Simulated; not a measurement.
# Sr2H2Br2, r2SCAN50: a self-consistent calculation at fixed positions

Program: an electronic-structure code (development build), plane waves with its own PAW datasets. The cell is strained, with displaced atoms. It was generated, and needn't be a real material. It carries a charge of +2 e.

## Input

Lengths are in Å, energies in eV and positions fractional. Keys for the starting density, mixing and convergence are left out.

```yaml
crystal:
  lattice:
    - [4.185727, -0.017713, -0.012271]
    - [-0.017713, 4.21204, -0.05598]
    - [-0.021029, -0.095933, 7.413992]
  atoms:
    - { symbol: Sr, position: [0.009512, 0.506029, 0.173801] }
    - { symbol: Sr, position: [0.484313, 0.947619, 0.841208] }
    - { symbol: H, position: [0.988681, 0.005086, 0.993485] }
    - { symbol: H, position: [0.533357, 0.433242, 0.022431] }
    - { symbol: Br, position: [0.99337, 0.518257, 0.675215] }
    - { symbol: Br, position: [0.518212, 0.99894, 0.320658] }
kpoints:
  mp_grid: { grid: [3, 3, 2], shift: [0, 0, 0] }
magnetization:
  spin_polarized: false
scf:
  occupations: { method: gaussian, width: 0.294 }
hamiltonian:
  pseudopotentials: { kind: paw }
  xc: r2scan50
total_charge: 2
basis:
  ecutwfc: 500
```

## Result

The hybrid ran on the mesh above. Its free energy and density were then corrected to a 4×4×3 mesh, by adding the change that an r2SCAN run showed between the two meshes.

- Free energy: -12740.6376 eV per cell, -2123.4396 eV per atom (its zero depends on the PAW datasets)
- Valence electrons: 34
- k-points at the start of the run: 10
- Spin: not polarised

Electrons near each atom are the smooth valence density's integral over a sphere (radii in Å: Sr 1.40, H 0.66, Br 1.40). The spheres may overlap, only waves up to 11 Å⁻¹ are summed, and the values aren't ionic charges.

| Atom | Electrons |
|---|---|
| Sr 1 | 7.92 |
| Sr 2 | 7.92 |
| H 3 | 0.55 |
| H 4 | 0.54 |
| Br 5 | 5.83 |
| Br 6 | 5.82 |

Long-wave Fourier components of the smooth valence density, as the integral over the cell of the density times exp(-iG·r), in electrons:

| h k l | d, Å | Re | Im |
|---|---|---|---|
| 0 0 1 | 7.412 | 4.94 | -0.54 |
| 0 1 0 | 4.211 | -0.22 | 2.48 |
| 1 0 0 | 4.186 | 0.10 | -0.05 |
| 0 0 2 | 3.706 | -9.01 | 0.23 |
| 0 1 -1 | 3.703 | 2.27 | -2.23 |
| 1 0 -1 | 3.654 | -0.96 | 2.22 |
| 1 0 1 | 3.635 | -0.08 | -3.24 |
| 0 1 1 | 3.621 | -1.29 | 3.33 |
| 1 -1 0 | 2.981 | -13.1 | 0.70 |
| 1 1 0 | 2.956 | -12.5 | -0.78 |
| 0 1 -2 | 2.819 | 1.77 | -12.5 |
| 1 0 -2 | 2.783 | -0.65 | 11.1 |
| 1 -1 1 | 2.780 | -1.27 | 0.58 |
| 1 1 -1 | 2.767 | -2.71 | -1.23 |

This state isn't known to be the ground state.
